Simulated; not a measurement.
# Sc2O4Cu2, PBE +U: a self-consistent calculation at fixed positions

Program: an electronic-structure code (development build), plane waves with its own PAW datasets. The cell matches entry 1531592 of the Crystallography Open Database, at 1.022 times its volume per atom.

## Input

Lengths are in Å, energies in eV and positions fractional. Keys for the starting density, mixing and convergence are left out.

```yaml
crystal:
  lattice:
    - [3.26058278, 0.0, 0.0]
    - [-1.63029139, 2.82374629, 0.0]
    - [0.0, 0.0, 11.45198477]
  atoms:
    - { symbol: Sc, position: [0.0, 0.0, 0.0] }
    - { symbol: Sc, position: [0.0, 0.0, 0.5] }
    - { symbol: O, position: [0.3333, 0.6667, 0.0894] }
    - { symbol: O, position: [0.6666, 0.3333, 0.5894] }
    - { symbol: O, position: [0.3333, 0.6667, 0.4106] }
    - { symbol: O, position: [0.6667, 0.3334, 0.9106] }
    - { symbol: Cu, position: [0.3333, 0.6667, 0.25] }
    - { symbol: Cu, position: [0.6666, 0.3333, 0.75] }
kpoints:
  mp_grid: { grid: [6, 6, 2], shift: [0.0, 0.0, 0.5] }
magnetization:
  spin_polarized: true
scf:
  occupations: { method: gaussian, width: 0.0265 }
hamiltonian:
  pseudopotentials: { kind: paw }
  xc: pbe
  hubbard:
    projectors: all-electron-ortho-atomic
    sites: [{ species: Cu, l: d, u_eff: 4.26 }]
total_charge: 2
basis:
  ecutwfc: 420
```

## Result

- Free energy: -19815.2849 eV per cell, -2476.9106 eV per atom (its zero depends on the PAW datasets)
- Energy extrapolated to zero smearing: -19815.2847 eV per cell
- Valence electrons: 82
- k-points at the start of the run: 36
- Spin: collinear
- Total spin moment of the cell: about 1.9 μB

Electrons near each atom are the smooth valence density's integral over a sphere (radii in Å: Sc 1.40, O 0.95, Cu 1.40). The spheres may overlap, only waves up to 11 Å⁻¹ are summed, and the values aren't ionic charges. The spin moments are the program's own, from other spheres that don't overlap.

| Atom | Electrons | Spin moment, μB |
|---|---|---|
| Sc 1 | 9.67 | 0.00 |
| Sc 2 | 9.67 | 0.00 |
| O 3 | 5.66 | 0.13 |
| O 4 | 5.66 | 0.13 |
| O 5 | 5.66 | 0.13 |
| O 6 | 5.66 | 0.13 |
| Cu 7 | 18.58 | 0.52 |
| Cu 8 | 18.58 | 0.52 |

Long-wave Fourier components of the smooth valence density, as its integral over the cell times exp(-iG·r), in electrons:

| h k l | d, Å | Re | Im |
|---|---|---|---|
| 0 0 2 | 5.726 | -6.82 | 0.00 |
| 0 0 4 | 2.863 | 29.3 | 0.00 |
| 1 0 0 | 2.824 | -10.8 | -0.01 |
| 1 -1 0 | 2.824 | -10.8 | -0.01 |
| 0 1 0 | 2.824 | -10.8 | 0.00 |
| 1 0 1 | 2.742 | -31.7 | -0.01 |
| 1 0 -1 | 2.742 | 31.7 | 0.01 |
| 1 -1 1 | 2.742 | 31.7 | 0.01 |
| 1 -1 -1 | 2.742 | -31.7 | -0.01 |
| 0 1 1 | 2.742 | 31.7 | 0.00 |
| 0 1 -1 | 2.742 | -31.7 | 0.00 |
| 1 0 2 | 2.533 | 20.6 | 0.01 |
| 1 0 -2 | 2.533 | 20.6 | 0.00 |
| 1 -1 2 | 2.533 | 20.6 | 0.00 |

This state isn't known to be the ground state.
